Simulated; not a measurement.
# F5PAg2Cs2, r2SCAN: a self-consistent calculation at fixed positions

Program: an electronic-structure code (development build), plane waves with its own PAW datasets. The cell is a crystal's, with a point defect. It was generated, and needn't be a real material.

## Input

Lengths are in Å, energies in eV and positions fractional. Keys for the starting density, mixing and convergence are left out.

```yaml
crystal:
  lattice:
    - [-3.46734, 3.283385, 4.475097]
    - [3.303824, -3.325452, 4.382599]
    - [3.473017, 3.331129, -4.507136]
  atoms:
    - { symbol: F, position: [0.723317, 0.224754, 0.952096] }
    - { symbol: F, position: [0.226111, 0.271314, 0.502037] }
    - { symbol: F, position: [0.275243, 0.771616, 0.039754] }
    - { symbol: P, position: [0.765806, 0.726888, 0.492291] }
    - { symbol: Ag, position: [0.501831, 0.000201, 0.500993] }
    - { symbol: Ag, position: [0.999827, 0.498448, 0.502403] }
    - { symbol: Cs, position: [0.260643, 0.245759, 0.999268] }
    - { symbol: Cs, position: [0.754929, 0.747609, 0.00656] }
    - { symbol: F, position: [0.744283, 0.250265, 0.499928] }
    - { symbol: F, position: [0.258965, 0.758219, 0.508964] }
kpoints:
  mp_grid: { grid: [4, 4, 4], shift: [0.5, 0.5, 0.0] }
magnetization:
  spin_polarized: false
scf:
  occupations: { method: cold, width: 0.0988 }
  lower_state_search: "off"
hamiltonian:
  pseudopotentials: { kind: paw }
  xc: r2scan
basis:
  ecutwfc: 500
```

## Result

- Free energy: -31388.1415 eV per cell, -3138.8141 eV per atom (its zero depends on the PAW datasets)
- Energy extrapolated to zero smearing: -31388.1348 eV per cell
- Valence electrons: 96
- k-points at the start of the run: 32
- Spin: not polarised

Electrons near each atom are the smooth valence density's integral over a sphere (radii in Å: F 0.96, P 1.39, Ag 1.40, Cs 1.40). The spheres may overlap, only waves up to 11 Å⁻¹ are summed, and the values aren't ionic charges.

| Atom | Electrons |
|---|---|
| F 1 | 6.67 |
| F 2 | 6.69 |
| F 3 | 6.67 |
| P 4 | 4.36 |
| Ag 5 | 17.96 |
| Ag 6 | 18.04 |
| Cs 7 | 6.68 |
| Cs 8 | 6.68 |
| F 9 | 6.68 |
| F 10 | 6.67 |

Long-wave Fourier components of the smooth valence density, as its integral over the cell times exp(-iG·r), in electrons:

| h k l | d, Å | Re | Im |
|---|---|---|---|
| 1 0 -1 | 5.478 | -0.38 | 2.61 |
| 0 1 -1 | 5.323 | -0.73 | 3.34 |
| 0 1 0 | 5.286 | 0.96 | -3.16 |
| 1 0 0 | 5.275 | -1.64 | -2.77 |
| 0 0 1 | 4.736 | -30.5 | 0.74 |
| 1 -1 0 | 4.729 | -36.9 | 0.40 |
| 1 1 -1 | 4.426 | 29.8 | 0.56 |
| 1 -1 -1 | 3.387 | 27.1 | -0.52 |
| 1 -1 1 | 3.307 | 26.6 | -2.62 |
| 1 1 -2 | 3.288 | -18.7 | -0.91 |
| 2 0 -1 | 3.263 | -26.0 | 2.06 |
| 0 2 -1 | 3.202 | -25.5 | -2.09 |
| 1 1 0 | 3.183 | -18.2 | -0.22 |
| 1 0 -2 | 2.888 | 5.05 | -3.59 |

This state isn't known to be the ground state.
